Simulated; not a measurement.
# Pt3Gd, r2SCAN: a self-consistent calculation at fixed positions

Program: an electronic-structure code (development build), plane waves with its own PAW datasets. The cell is a crystal's, with a point defect. It was generated, and needn't be a real material.

## Input

Lengths are in Å, energies in eV and positions fractional. Keys for the starting density, mixing and convergence are left out.

```yaml
crystal:
  lattice:
    - [4.093047, -0.018206, -0.006453]
    - [-0.018206, 4.133488, -0.007132]
    - [-0.006453, -0.007132, 4.140992]
  atoms:
    - { symbol: Pt, position: [0.04334, 0.51125, 0.513786] }
    - { symbol: Pt, position: [0.500292, 0.980975, 0.515255] }
    - { symbol: Gd, position: [0.514971, 0.490134, 0.942845] }
    - { symbol: Pt, position: [0.001001, 0.006223, 0.056249] }
kpoints:
  mp_grid: { grid: [5, 4, 4], shift: [0.0, 0.5, 0.5] }
magnetization:
  spin_polarized: false
scf:
  occupations: { method: fermi_dirac, width: 0.139 }
  lower_state_search: standard
hamiltonian:
  pseudopotentials: { kind: paw }
  xc: r2scan
basis:
  ecutwfc: 500
```

## Result

- Free energy: -46951.5871 eV per cell, -11737.8968 eV per atom (its zero depends on the PAW datasets)
- Energy extrapolated to zero smearing: -46951.3459 eV per cell
- Valence electrons: 72
- k-points at the start of the run: 40
- Spin: not polarised

Electrons near each atom are the smooth valence density's integral over a sphere (radii in Å: Pt 1.40, Gd 1.40). The spheres may overlap, only waves up to 11 Å⁻¹ are summed, and the values aren't ionic charges.

| Atom | Electrons |
|---|---|
| Pt 1 | 17.09 |
| Pt 2 | 17.08 |
| Gd 3 | 16.13 |
| Pt 4 | 17.03 |

Long-wave Fourier components of the smooth valence density, as the integral over the cell of the density times exp(-iG·r), in electrons:

| h k l | d, Å | Re | Im |
|---|---|---|---|
| 0 0 1 | 4.141 | -2.09 | 2.44 |
| 0 1 0 | 4.133 | 0.49 | 1.24 |
| 1 0 0 | 4.093 | 0.09 | -2.49 |
| 0 1 -1 | 2.930 | 0.56 | 4.21 |
| 1 -1 0 | 2.921 | -0.20 | 2.20 |
| 0 1 1 | 2.920 | 0.33 | -10.2 |
| 1 0 -1 | 2.916 | 0.90 | 11.1 |
| 1 0 1 | 2.906 | 0.68 | -3.72 |
| 1 1 0 | 2.896 | 0.30 | 1.51 |
| 1 -1 1 | 2.387 | 32.3 | -5.19 |
| 1 -1 -1 | 2.387 | 31.7 | -2.10 |
| 1 1 -1 | 2.378 | 31.9 | -0.96 |
| 1 1 1 | 2.368 | 31.3 | -3.88 |
| 0 0 2 | 2.071 | 23.6 | -2.40 |

This state isn't known to be the ground state. Spin polarisation was switched off, and a magnetic state may lie much lower.
